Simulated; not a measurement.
# HfF6Rb2, a composed functional: a self-consistent calculation at fixed positions

Program: an electronic-structure code (development build), plane waves with its own PAW datasets. The cell matches entry 1534288 of the Crystallography Open Database, at 1.022 times its volume per atom.

## Input

Lengths are in Å, energies in eV and positions fractional. Keys for the starting density, mixing and convergence are left out.

```yaml
crystal:
  lattice:
    - [6.179523, 0.0, 0.0]
    - [-3.089761, 5.351624, 0.0]
    - [0.0, 0.0, 4.850734]
  atoms:
    - { symbol: Hf, position: [0.0, 0.0, 0.0] }
    - { symbol: F, position: [0.167, 0.833, 0.206] }
    - { symbol: F, position: [0.167, 0.334, 0.206] }
    - { symbol: F, position: [0.666, 0.833, 0.206] }
    - { symbol: F, position: [0.833, 0.167, 0.794] }
    - { symbol: F, position: [0.334, 0.167, 0.794] }
    - { symbol: F, position: [0.833, 0.666, 0.794] }
    - { symbol: Rb, position: [0.3333, 0.6667, 0.691] }
    - { symbol: Rb, position: [0.6667, 0.3333, 0.309] }
kpoints:
  mp_grid: { grid: [4, 4, 4], shift: [0.0, 0.0, 0.5] }
magnetization:
  spin_polarized: false
scf:
  occupations: { method: fermi_dirac }
  lower_state_search: "off"
hamiltonian:
  pseudopotentials: { kind: paw }
  xc: { exchange: b88, correlation: lda }
basis:
  ecutwfc: 420
```

## Result

- Free energy: -27414.9964 eV per cell, -3046.1107 eV per atom (its zero depends on the PAW datasets)
- Energy extrapolated to zero smearing: -27414.9964 eV per cell
- Valence electrons: 86
- k-points at the start of the run: 20
- Spin: not polarised

Electrons near each atom are the smooth valence density's integral over a sphere (radii in Å: Hf 1.40, F 0.96, Rb 1.40). The spheres may overlap, only waves up to 11 Å⁻¹ are summed, and the values aren't ionic charges.

| Atom | Electrons |
|---|---|
| Hf 1 | 24.25 |
| F 2 | 6.75 |
| F 3 | 6.75 |
| F 4 | 6.75 |
| F 5 | 6.75 |
| F 6 | 6.75 |
| F 7 | 6.75 |
| Rb 8 | 7.46 |
| Rb 9 | 7.46 |

Long-wave Fourier components of the smooth valence density, as its integral over the cell times exp(-iG·r), in electrons:

| h k l | d, Å | Re | Im |
|---|---|---|---|
| 0 1 0 | 5.352 | 21.8 | 0.00 |
| 1 0 0 | 5.352 | 21.8 | 0.00 |
| 1 -1 0 | 5.352 | 21.8 | 0.00 |
| 0 0 1 | 4.851 | 27.5 | 0.00 |
| 0 1 1 | 3.594 | 24.4 | 0.00 |
| 0 1 -1 | 3.594 | 20.7 | 0.00 |
| 1 0 1 | 3.594 | 20.7 | 0.00 |
| 1 0 -1 | 3.594 | 24.4 | 0.00 |
| 1 -1 1 | 3.594 | 24.4 | 0.00 |
| 1 -1 -1 | 3.594 | 20.7 | 0.00 |
| 1 1 0 | 3.090 | 15.0 | 0.00 |
| 2 -1 0 | 3.090 | 15.0 | 0.00 |
| 1 -2 0 | 3.090 | 15.0 | 0.00 |
| 0 2 0 | 2.676 | -3.15 | 0.00 |

This state isn't known to be the ground state.
